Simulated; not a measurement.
# Se4SnCdCu2, PBE +U: a self-consistent calculation at fixed positions

Program: an electronic-structure code (development build), plane waves with its own PAW datasets. The cell matches entry 1531985 of the Crystallography Open Database, at 1.038 times its volume per atom.

## Input

Lengths are in Å, energies in eV and positions fractional. Keys for the starting density, mixing and convergence are left out.

```yaml
crystal:
  lattice:
    - [0.0, 5.907162, 0.0]
    - [5.907162, 0.0, 0.0]
    - [2.953581, 2.953581, -5.773753]
  atoms:
    - { symbol: Se, position: [0.39975, 0.39975, 0.7247] }
    - { symbol: Se, position: [0.60025, 0.12445, 0.2753] }
    - { symbol: Se, position: [0.87555, 0.87555, 0.7247] }
    - { symbol: Se, position: [0.12445, 0.60025, 0.2753] }
    - { symbol: Sn, position: [0.5, 0.5, 0.0] }
    - { symbol: Cd, position: [0.0, 0.0, 0.0] }
    - { symbol: Cu, position: [0.75, 0.25, 0.5], spin: 1, spin_axis: [-0.01513, -0.50586, 0.86248] }
    - { symbol: Cu, position: [0.25, 0.75, 0.5], spin: 1, spin_axis: [-0.88992, 0.17112, 0.42279] }
kpoints:
  mp_grid: { grid: [4, 4, 3], shift: [0.5, 0.5, 0.0] }
magnetization:
  noncollinear: true
  spin_orbit: false
scf:
  occupations: { method: fermi_dirac }
hamiltonian:
  pseudopotentials: { kind: paw }
  xc: pbe
  hubbard:
    projectors: all-electron-ortho-atomic
    sites: [{ species: Cu, l: d, u_eff: 2.17 }]
basis:
  ecutwfc: 420
```

## Result

- Free energy: -49407.8583 eV per cell, -6175.9823 eV per atom (its zero depends on the PAW datasets)
- Energy extrapolated to zero smearing: -49407.8567 eV per cell
- Valence electrons: 136
- k-points at the start of the run: 48
- Spin: spinor wavefunctions, with every site's spin moment under 0.01 μB

Electrons near each atom are the smooth valence density's integral over a sphere (radii in Å: Se 1.40, Sn 1.40, Cd 1.40, Cu 1.40). The spheres may overlap, only waves up to 11 Å⁻¹ are summed, and the values aren't ionic charges.

| Atom | Electrons |
|---|---|
| Se 1 | 15.11 |
| Se 2 | 15.11 |
| Se 3 | 15.11 |
| Se 4 | 15.11 |
| Sn 5 | 12.31 |
| Cd 6 | 18.65 |
| Cu 7 | 18.57 |
| Cu 8 | 18.57 |

Eigenvalues of the Hubbard occupation matrices (spin and orbital together):

- Cu 7 3d: 0.98 0.98 0.99 0.99 0.99 0.99 0.99 0.99 0.99 0.99
- Cu 8 3d: 0.98 0.98 0.99 0.99 0.99 0.99 0.99 0.99 0.99 0.99

Long-wave Fourier components of the smooth valence density, as its integral over the cell times exp(-iG·r), in electrons:

| h k l | d, Å | Re | Im |
|---|---|---|---|
| 0 0 1 | 5.774 | -14.8 | 0.00 |
| 0 1 0 | 5.259 | 3.22 | 0.00 |
| 0 1 1 | 5.259 | 3.22 | 0.00 |
| 1 0 0 | 5.259 | 3.22 | 0.00 |
| 1 0 1 | 5.259 | 3.22 | 0.00 |
| 1 1 1 | 4.177 | -6.51 | 0.00 |
| 1 -1 0 | 4.177 | -6.51 | 0.00 |
| 1 1 0 | 3.384 | 54.0 | 46.0 |
| 1 1 2 | 3.384 | 54.0 | -46.0 |
| 1 -1 1 | 3.384 | 54.0 | 46.0 |
| 1 -1 -1 | 3.384 | 54.0 | -46.0 |
| 0 1 2 | 3.225 | 8.52 | 0.00 |
| 0 1 -1 | 3.225 | 8.52 | 0.00 |
| 1 0 2 | 3.225 | 8.52 | 0.00 |

This state isn't known to be the ground state.
